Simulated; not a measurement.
# HfF6, BLYP: a self-consistent calculation at fixed positions

Program: an electronic-structure code (development build), plane waves with its own PAW datasets. The system is an isolated atom, molecule or cluster in a periodic box.

## Input

Lengths are in Å, energies in eV and positions fractional. Keys for the starting density, mixing and convergence are left out.

```yaml
crystal:
  lattice:
    - [14.633333, 0.0, 0.0]
    - [0.0, 14.346736, 0.0]
    - [0.0, 0.0, 14.202226]
  atoms:
    - { symbol: Hf, position: [0.5000471, 0.504868502, 0.500559804] }
    - { symbol: F, position: [0.474782395, 0.641486872, 0.425772536] }
    - { symbol: F, position: [0.464513476, 0.427455924, 0.362161066] }
    - { symbol: F, position: [0.520254313, 0.358513128, 0.580660683] }
    - { symbol: F, position: [0.541082702, 0.588853451, 0.637838934] }
    - { symbol: F, position: [0.351491571, 0.4974879, 0.542231185] }
    - { symbol: F, position: [0.648508429, 0.514108444, 0.460606497] }
kpoints:
  mp_grid: { grid: [1, 1, 1], shift: [0.0, 0.0, 0.0] }
magnetization:
  spin_polarized: false
scf:
  occupations: { method: fermi_dirac, width: 0.0396 }
  lower_state_search: "off"
hamiltonian:
  pseudopotentials: { kind: paw }
  xc: blyp
basis:
  ecutwfc: 420
```

## Result

- Free energy: -20606.8938 eV per cell, -2943.8420 eV per atom (its zero depends on the PAW datasets)
- Energy extrapolated to zero smearing: -20606.8111 eV per cell
- Valence electrons: 68
- k-points at the start of the run: 1
- Spin: not polarised

Electrons near each atom are the smooth valence density's integral over a sphere (radii in Å: Hf 1.40, F 0.96). The spheres may overlap, only waves up to 11 Å⁻¹ are summed, and the values aren't ionic charges.

| Atom | Electrons |
|---|---|
| Hf 1 | 23.29 |
| F 2 | 6.49 |
| F 3 | 6.48 |
| F 4 | 6.45 |
| F 5 | 6.46 |
| F 6 | 6.50 |
| F 7 | 6.50 |

Long-wave Fourier components of the smooth valence density, as its integral over the cell times exp(-iG·r), in electrons:

| h k l | d, Å | Re | Im |
|---|---|---|---|
| 1 0 0 | 14.633 | -60.6 | 0.03 |
| 0 1 0 | 14.347 | -59.8 | 1.91 |
| 0 0 1 | 14.202 | -59.8 | 0.45 |
| 1 1 0 | 10.245 | 52.1 | -1.57 |
| 1 -1 0 | 10.245 | 53.5 | 1.63 |
| 1 0 1 | 10.191 | 52.4 | -0.34 |
| 1 0 -1 | 10.191 | 53.6 | 0.39 |
| 0 1 1 | 10.093 | 53.2 | -1.83 |
| 0 1 -1 | 10.093 | 53.0 | -1.65 |
| 1 1 1 | 8.309 | -46.4 | 1.29 |
| 1 1 -1 | 8.309 | -46.1 | 1.56 |
| 1 -1 1 | 8.309 | -46.7 | -1.34 |
| 1 -1 -1 | 8.309 | -46.8 | -1.68 |
| 2 0 0 | 7.317 | 44.2 | -0.02 |

This state isn't known to be the ground state.
